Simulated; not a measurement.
# Nb3CsO10Sr2, PBE: a self-consistent calculation at fixed positions

Program: an electronic-structure code (development build), plane waves with its own PAW datasets. The cell is strained, with displaced atoms. It was generated, and needn't be a real material.

## Input

Lengths are in Å, energies in eV and positions fractional. Keys for the starting density, mixing and convergence are left out.

```yaml
crystal:
  lattice:
    - [4.004871, -0.035144, 0.050715]
    - [-0.035144, 3.967299, -0.002172]
    - [0.200047, -0.008569, 15.941275]
  atoms:
    - { symbol: Nb, position: [0.009422, 0.990298, 0.273019] }
    - { symbol: Nb, position: [0.009589, 0.009212, 0.722664] }
    - { symbol: Cs, position: [0.518574, 0.482785, 0.50075] }
    - { symbol: Nb, position: [0.998162, 0.000683, 0.999594] }
    - { symbol: O, position: [0.988288, 0.005316, 0.135663] }
    - { symbol: O, position: [0.010356, 0.007284, 0.871329] }
    - { symbol: O, position: [0.012505, 0.497333, 0.002214] }
    - { symbol: O, position: [0.495059, 0.00107, 0.004531] }
    - { symbol: Sr, position: [0.513121, 0.496054, 0.145126] }
    - { symbol: Sr, position: [0.489413, 0.481535, 0.856209] }
    - { symbol: O, position: [0.988879, 0.973441, 0.385677] }
    - { symbol: O, position: [0.99865, 0.008075, 0.605493] }
    - { symbol: O, position: [0.989266, 0.50714, 0.257918] }
    - { symbol: O, position: [0.513439, 0.000972, 0.259744] }
    - { symbol: O, position: [0.986464, 0.484721, 0.747048] }
    - { symbol: O, position: [0.486503, 0.992319, 0.747759] }
kpoints:
  mp_grid: { grid: [5, 5, 2], shift: [0.0, 0.0, 0.5] }
magnetization:
  spin_polarized: false
scf:
  occupations: { method: fermi_dirac }
  lower_state_search: "off"
hamiltonian:
  pseudopotentials: { kind: paw }
  xc: pbe
basis:
  ecutwfc: 420
```

## Result

- Free energy: -32109.5838 eV per cell, -2006.8490 eV per atom (its zero depends on the PAW datasets)
- Energy extrapolated to zero smearing: -32109.5693 eV per cell
- Valence electrons: 128
- k-points at the start of the run: 25
- Spin: not polarised

Electrons near each atom are the smooth valence density's integral over a sphere (radii in Å: Nb 1.40, Cs 1.40, O 0.95, Sr 1.40). The spheres may overlap, only waves up to 11 Å⁻¹ are summed, and the values aren't ionic charges.

| Atom | Electrons |
|---|---|
| Nb 1 | 12.20 |
| Nb 2 | 11.89 |
| Cs 3 | 6.69 |
| Nb 4 | 11.81 |
| O 5 | 5.66 |
| O 6 | 5.66 |
| O 7 | 5.76 |
| O 8 | 5.74 |
| Sr 9 | 8.03 |
| Sr 10 | 8.03 |
| O 11 | 5.68 |
| O 12 | 5.61 |
| O 13 | 5.77 |
| O 14 | 5.75 |
| O 15 | 5.76 |
| O 16 | 5.74 |

Long-wave Fourier components of the smooth valence density, as its integral over the cell times exp(-iG·r), in electrons:

| h k l | d, Å | Re | Im |
|---|---|---|---|
| 0 0 1 | 15.938 | 21.7 | -0.76 |
| 0 0 2 | 7.969 | -17.6 | 0.04 |
| 0 0 3 | 5.312 | 9.54 | 0.92 |
| 1 0 0 | 4.003 | 29.4 | 0.39 |
| 0 0 4 | 3.984 | 26.8 | -1.76 |
| 0 1 0 | 3.967 | 29.3 | -1.36 |
| 1 0 1 | 3.906 | 4.11 | -1.46 |
| 1 0 -1 | 3.860 | -0.40 | -0.78 |
| 0 1 -1 | 3.850 | -0.81 | -0.53 |
| 0 1 1 | 3.849 | 4.48 | -1.31 |
| 1 0 2 | 3.614 | -6.30 | -0.05 |
| 0 1 -2 | 3.552 | -6.43 | -0.10 |
| 0 1 2 | 3.550 | -8.10 | -0.50 |
| 1 0 -2 | 3.542 | -8.30 | 0.35 |

This state isn't known to be the ground state.
